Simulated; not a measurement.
# O6Pb2TeMg, a composed functional: a self-consistent calculation at fixed positions

Program: an electronic-structure code (development build), plane waves with its own PAW datasets. The cell is a slab in vacuum. It was generated, and needn't be a real material.

## Input

Lengths are in Å, energies in eV and positions fractional. Keys for the starting density, mixing and convergence are left out.

```yaml
crystal:
  lattice:
    - [5.741722, 0.0, 0.0]
    - [2.830085, -4.986483, 0.0]
    - [0.0, 0.0, 20.58231059]
  atoms:
    - { symbol: O, position: [0.389531, 0.380931, 0.45902813] }
    - { symbol: O, position: [0.564876, 0.051329, 0.58702402] }
    - { symbol: O, position: [0.058269, 0.063721, 0.58327606] }
    - { symbol: O, position: [0.885027, 0.379692, 0.45979122] }
    - { symbol: O, position: [0.07127, 0.532056, 0.58453059] }
    - { symbol: O, position: [0.393401, 0.865783, 0.45868075] }
    - { symbol: Pb, position: [0.553181, 0.556414, 0.58415769] }
    - { symbol: Pb, position: [0.905166, 0.892358, 0.46641043] }
    - { symbol: Te, position: [0.557588, 0.534574, 0.41297599] }
    - { symbol: Mg, position: [0.232288, 0.195793, 0.5289995] }
kpoints:
  mp_grid: { grid: [4, 4, 1], shift: [0.5, 0.0, 0.0] }
magnetization:
  spin_polarized: false
scf:
  occupations: { method: fermi_dirac }
  lower_state_search: "off"
hamiltonian:
  pseudopotentials: { kind: paw }
  xc: { exchange: r2scan, correlation: pbesol }
efield:
  axis: 3
  dipole_correction: true
  amplitude: 0.28
basis:
  ecutwfc: 500
```

## Result

- Free energy: -36213.9054 eV per cell, -3621.3905 eV per atom (its zero depends on the PAW datasets)
- Energy extrapolated to zero smearing: -36213.8106 eV per cell
- Valence electrons: 90
- k-points at the start of the run: 8
- Spin: not polarised

Electrons near each atom are the smooth valence density's integral over a sphere (radii in Å: O 0.95, Pb 1.40, Te 1.40, Mg 1.40). The spheres may overlap, only waves up to 11 Å⁻¹ are summed, and the values aren't ionic charges.

| Atom | Electrons |
|---|---|
| O 1 | 5.75 |
| O 2 | 5.38 |
| O 3 | 5.44 |
| O 4 | 5.71 |
| O 5 | 5.39 |
| O 6 | 5.72 |
| Pb 7 | 11.61 |
| Pb 8 | 11.69 |
| Te 9 | 14.76 |
| Mg 10 | 9.68 |

Long-wave Fourier components of the smooth valence density, as its integral over the cell times exp(-iG·r), in electrons:

| h k l | d, Å | Re | Im |
|---|---|---|---|
| 0 0 1 | 20.582 | -81.3 | 2.32 |
| 0 0 2 | 10.291 | 58.1 | -2.99 |
| 0 0 3 | 6.861 | -28.1 | 0.95 |
| 0 0 4 | 5.146 | 0.15 | 3.73 |
| 1 0 0 | 4.994 | -11.2 | -0.07 |
| 0 1 0 | 4.987 | -10.4 | -1.23 |
| 1 1 0 | 4.958 | 9.35 | -9.36 |
| 1 0 1 | 4.853 | 12.2 | 4.01 |
| 1 0 -1 | 4.853 | 5.27 | -2.32 |
| 0 1 1 | 4.846 | 10.9 | 5.58 |
| 0 1 -1 | 4.846 | 5.04 | -2.21 |
| 1 1 1 | 4.820 | -7.96 | 2.17 |
| 1 1 -1 | 4.820 | -6.70 | 13.6 |
| 1 0 2 | 4.493 | -8.72 | -7.93 |

This state isn't known to be the ground state.
